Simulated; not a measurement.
# Eu2P2O8, r2SCAN: a self-consistent calculation at fixed positions

Program: an electronic-structure code (development build), plane waves with its own PAW datasets. The cell is a known structure type with other elements put in, then strained and with its atoms displaced. It was generated, and needn't be a real material.

## Input

Lengths are in Å, energies in eV and positions fractional. Keys for the starting density, mixing and convergence are left out.

```yaml
crystal:
  lattice:
    - [-3.478243, 3.684965, 3.068419]
    - [3.629416, -3.509196, 3.040391]
    - [3.389248, 3.420201, -2.868125]
  atoms:
    - { symbol: Eu, position: [0.875753, 0.126309, 0.749779] }
    - { symbol: Eu, position: [0.121539, 0.878302, 0.240307] }
    - { symbol: P, position: [0.615082, 0.374592, 0.239417] }
    - { symbol: P, position: [0.370769, 0.619126, 0.741981] }
    - { symbol: O, position: [0.65274, 0.229475, 0.435308] }
    - { symbol: O, position: [0.216625, 0.300272, 0.587682] }
    - { symbol: O, position: [0.276805, 0.20074, 0.06088] }
    - { symbol: O, position: [0.208636, 0.655413, 0.926447] }
    - { symbol: O, position: [0.362341, 0.789991, 0.580251] }
    - { symbol: O, position: [0.782148, 0.363406, 0.066633] }
    - { symbol: O, position: [0.706849, 0.782074, 0.924266] }
    - { symbol: O, position: [0.784202, 0.713308, 0.437711] }
kpoints:
  mp_grid: { grid: [4, 4, 4], shift: [0.5, 0.0, 0.5] }
magnetization:
  spin_polarized: false
scf:
  occupations: { method: fermi_dirac }
  lower_state_search: standard
hamiltonian:
  pseudopotentials: { kind: paw }
  xc: r2scan
basis:
  ecutwfc: 500
```

## Result

- Free energy: -23628.7336 eV per cell, -1969.0611 eV per atom (its zero depends on the PAW datasets)
- Energy extrapolated to zero smearing: -23628.7314 eV per cell
- Valence electrons: 92
- k-points at the start of the run: 32
- Spin: not polarised

Electrons near each atom are the smooth valence density's integral over a sphere (radii in Å: Eu 1.40, P 1.39, O 0.95). The spheres may overlap, only waves up to 11 Å⁻¹ are summed, and the values aren't ionic charges.

| Atom | Electrons |
|---|---|
| Eu 1 | 14.69 |
| Eu 2 | 14.67 |
| P 3 | 8.49 |
| P 4 | 9.14 |
| O 5 | 5.88 |
| O 6 | 5.97 |
| O 7 | 5.86 |
| O 8 | 5.89 |
| O 9 | 5.95 |
| O 10 | 5.93 |
| O 11 | 5.85 |
| O 12 | 5.84 |

Long-wave Fourier components of the smooth valence density, as the integral over the cell of the density times exp(-iG·r), in electrons:

| h k l | d, Å | Re | Im |
|---|---|---|---|
| 1 -1 0 | 5.056 | 0.34 | -0.63 |
| 0 0 1 | 4.920 | 1.12 | 2.01 |
| 1 0 0 | 4.762 | 9.93 | 0.27 |
| 0 1 0 | 4.719 | 9.27 | 0.27 |
| 0 1 -1 | 4.497 | -7.95 | 0.79 |
| 1 0 -1 | 4.489 | 9.49 | -0.90 |
| 1 -1 1 | 3.547 | -33.3 | -2.12 |
| 1 -1 -1 | 3.505 | 33.1 | -1.26 |
| 1 1 -1 | 3.048 | 0.50 | -0.13 |
| 1 0 1 | 2.872 | -0.28 | -1.47 |
| 2 -1 0 | 2.868 | -1.08 | -0.41 |
| 0 1 1 | 2.852 | 2.79 | 0.04 |
| 1 -2 0 | 2.841 | -0.91 | 0.03 |
| 1 -2 1 | 2.800 | -1.91 | -0.19 |

This state isn't known to be the ground state. Spin polarisation was switched off, and a magnetic state may lie much lower.
